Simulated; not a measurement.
# Ni2Se2Tl, PBE +U with spin-orbit coupling: a self-consistent calculation at fixed positions

Program: an electronic-structure code (development build), plane waves with its own PAW datasets. The cell matches entry 1538748 of the Crystallography Open Database, at 0.994 times its volume per atom.

## Input

Lengths are in Å, energies in eV and positions fractional. Keys for the starting density, mixing and convergence are left out.

```yaml
crystal:
  lattice:
    - [0.0, 3.858059, 0.0]
    - [3.858059, 0.0, 0.0]
    - [1.92903, 1.92903, -6.691228]
  atoms:
    - { symbol: Ni, position: [0.75, 0.25, 0.5], spin: 2, spin_axis: [0.26696, 0.26696, -0.926] }
    - { symbol: Ni, position: [0.25, 0.75, 0.5], spin: 2, spin_axis: [0.26696, 0.26696, -0.926] }
    - { symbol: Se, position: [0.36, 0.36, 0.28] }
    - { symbol: Se, position: [0.64, 0.64, 0.72] }
    - { symbol: Tl, position: [0.0, 0.0, 0.0] }
kpoints:
  mp_grid: { grid: [5, 5, 3], shift: [0.0, 0.0, 0.5] }
magnetization:
  noncollinear: true
  spin_orbit: true
scf:
  occupations: { method: fermi_dirac, width: 0.1318 }
hamiltonian:
  pseudopotentials: { kind: paw_fr }
  xc: pbe
  hubbard:
    projectors: all-electron-ortho-atomic
    sites: [{ species: Ni, l: d, u_eff: 4.36 }]
basis:
  ecutwfc: 420
```

## Result

- Free energy: -34096.1701 eV per cell, -6819.2340 eV per atom (its zero depends on the PAW datasets)
- Energy extrapolated to zero smearing: -34096.1169 eV per cell
- Valence electrons: 81
- k-points at the start of the run: 75 (the crystal's symmetry wasn't imposed)
- Spin: spinor wavefunctions
- Total spin moment of the cell: about (0.0, 0.0, 0.1) μB

Electrons near each atom are the smooth valence density's integral over a sphere (radii in Å: Ni 1.38, Se 1.40, Tl 1.40). The spheres may overlap, only waves up to 11 Å⁻¹ are summed, and the values aren't ionic charges. The spin moments are the program's own, under a smooth weight round each atom that overlaps its neighbours', so an atom can show some of a neighbour's spin and they needn't add up to the total.

| Atom | Electrons | Spin moment (x, y, z), μB |
|---|---|---|
| Ni 1 | 17.65 | 0.01, 0.01, 0.00 |
| Ni 2 | 17.65 | 0.01, 0.01, 0.00 |
| Se 3 | 15.13 | 0.00, 0.00, 0.02 |
| Se 4 | 15.13 | 0.00, 0.00, 0.02 |
| Tl 5 | 11.20 | 0.00, 0.00, 0.00 |

Eigenvalues of the Hubbard occupation matrices (spin and orbital together):

- Ni 1 3d: 0.12 0.93 0.94 0.95 0.96 0.97 0.97 0.98 0.98 0.98
- Ni 2 3d: 0.12 0.93 0.94 0.95 0.96 0.97 0.97 0.98 0.98 0.98

Long-wave Fourier components of the smooth valence density, as the integral over the cell of the density times exp(-iG·r), in electrons:

| h k l | d, Å | Re | Im |
|---|---|---|---|
| 0 0 1 | 6.691 | -28.0 | 0.00 |
| 0 1 1 | 3.707 | -7.27 | 0.00 |
| 1 0 1 | 3.707 | -7.27 | 0.00 |
| 0 1 0 | 3.707 | -7.27 | 0.00 |
| 1 0 0 | 3.707 | -7.27 | 0.00 |
| 0 0 2 | 3.346 | 14.6 | 0.00 |
| 0 1 2 | 2.918 | 25.4 | 0.00 |
| 1 0 2 | 2.918 | 25.4 | 0.00 |
| 0 1 -1 | 2.918 | 25.4 | 0.00 |
| 1 0 -1 | 2.918 | 25.4 | 0.00 |
| 1 -1 0 | 2.728 | 0.63 | 0.00 |
| 1 1 1 | 2.728 | 0.64 | 0.00 |
| 1 1 2 | 2.526 | 26.9 | 0.00 |
| 1 -1 1 | 2.526 | 26.9 | 0.00 |

This state isn't known to be the ground state.
